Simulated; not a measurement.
# Ru4As4Te4, a composed functional: a self-consistent calculation at fixed positions

Program: an electronic-structure code (development build), plane waves with its own PAW datasets. The cell is a known structure type with other elements put in, at an estimated volume. It was generated, and needn't be a real material.

## Input

Lengths are in Å, energies in eV and positions fractional. Keys for the starting density, mixing and convergence are left out.

```yaml
crystal:
  lattice:
    - [7.072721, 0.0, 0.0]
    - [0.0, 3.770654, 0.0]
    - [0.0, 0.0, 9.277455]
  atoms:
    - { symbol: Ru, position: [0.22492, 0.25, 0.34263] }
    - { symbol: Ru, position: [0.27508, 0.75, 0.84263] }
    - { symbol: Ru, position: [0.72492, 0.25, 0.15737] }
    - { symbol: Ru, position: [0.77508, 0.75, 0.65737] }
    - { symbol: As, position: [0.09161, 0.25, 0.03882] }
    - { symbol: As, position: [0.40839, 0.75, 0.53882] }
    - { symbol: As, position: [0.59161, 0.25, 0.46118] }
    - { symbol: As, position: [0.90839, 0.75, 0.96118] }
    - { symbol: Te, position: [0.0901, 0.25, 0.6496] }
    - { symbol: Te, position: [0.4099, 0.75, 0.1496] }
    - { symbol: Te, position: [0.5901, 0.25, 0.8504] }
    - { symbol: Te, position: [0.9099, 0.75, 0.3504] }
kpoints:
  mp_grid: { grid: [3, 5, 2], shift: [0.5, 0.0, 0.5] }
magnetization:
  spin_polarized: false
scf:
  occupations: { method: fermi_dirac }
  lower_state_search: "off"
hamiltonian:
  pseudopotentials: { kind: paw }
  xc: { exchange: r2scan, correlation: pbe }
basis:
  ecutwfc: 500
```

## Result

- Free energy: -70988.5704 eV per cell, -5915.7142 eV per atom (its zero depends on the PAW datasets)
- Energy extrapolated to zero smearing: -70988.4152 eV per cell
- Valence electrons: 188
- k-points at the start of the run: 6
- Spin: not polarised

Electrons near each atom are the smooth valence density's integral over a sphere (radii in Å: Ru 1.40, As 1.40, Te 1.40). The spheres may overlap, only waves up to 11 Å⁻¹ are summed, and the values aren't ionic charges.

| Atom | Electrons |
|---|---|
| Ru 1 | 14.88 |
| Ru 2 | 14.88 |
| Ru 3 | 14.88 |
| Ru 4 | 14.88 |
| As 5 | 14.16 |
| As 6 | 14.16 |
| As 7 | 14.16 |
| As 8 | 14.16 |
| Te 9 | 14.04 |
| Te 10 | 14.04 |
| Te 11 | 14.04 |
| Te 12 | 14.04 |

Long-wave Fourier components of the smooth valence density, as its integral over the cell times exp(-iG·r), in electrons:

| h k l | d, Å | Re | Im |
|---|---|---|---|
| 1 0 1 | 5.625 | 11.2 | 0.00 |
| 1 0 -1 | 5.625 | 11.2 | 0.00 |
| 0 0 2 | 4.639 | 8.36 | 0.00 |
| 1 0 2 | 3.879 | 7.65 | 0.00 |
| 1 0 -2 | 3.879 | -7.65 | 0.00 |
| 2 0 0 | 3.536 | -6.01 | 0.00 |
| 0 1 1 | 3.493 | -13.2 | 0.00 |
| 0 1 -1 | 3.493 | 13.2 | 0.00 |
| 2 0 1 | 3.304 | 9.22 | 0.00 |
| 2 0 -1 | 3.304 | -9.22 | 0.00 |
| 1 1 1 | 3.132 | 12.3 | 0.00 |
| 1 1 -1 | 3.132 | 12.3 | 0.00 |
| 1 -1 1 | 3.132 | -12.3 | 0.00 |
| 1 -1 -1 | 3.132 | -12.3 | 0.00 |

This state isn't known to be the ground state.
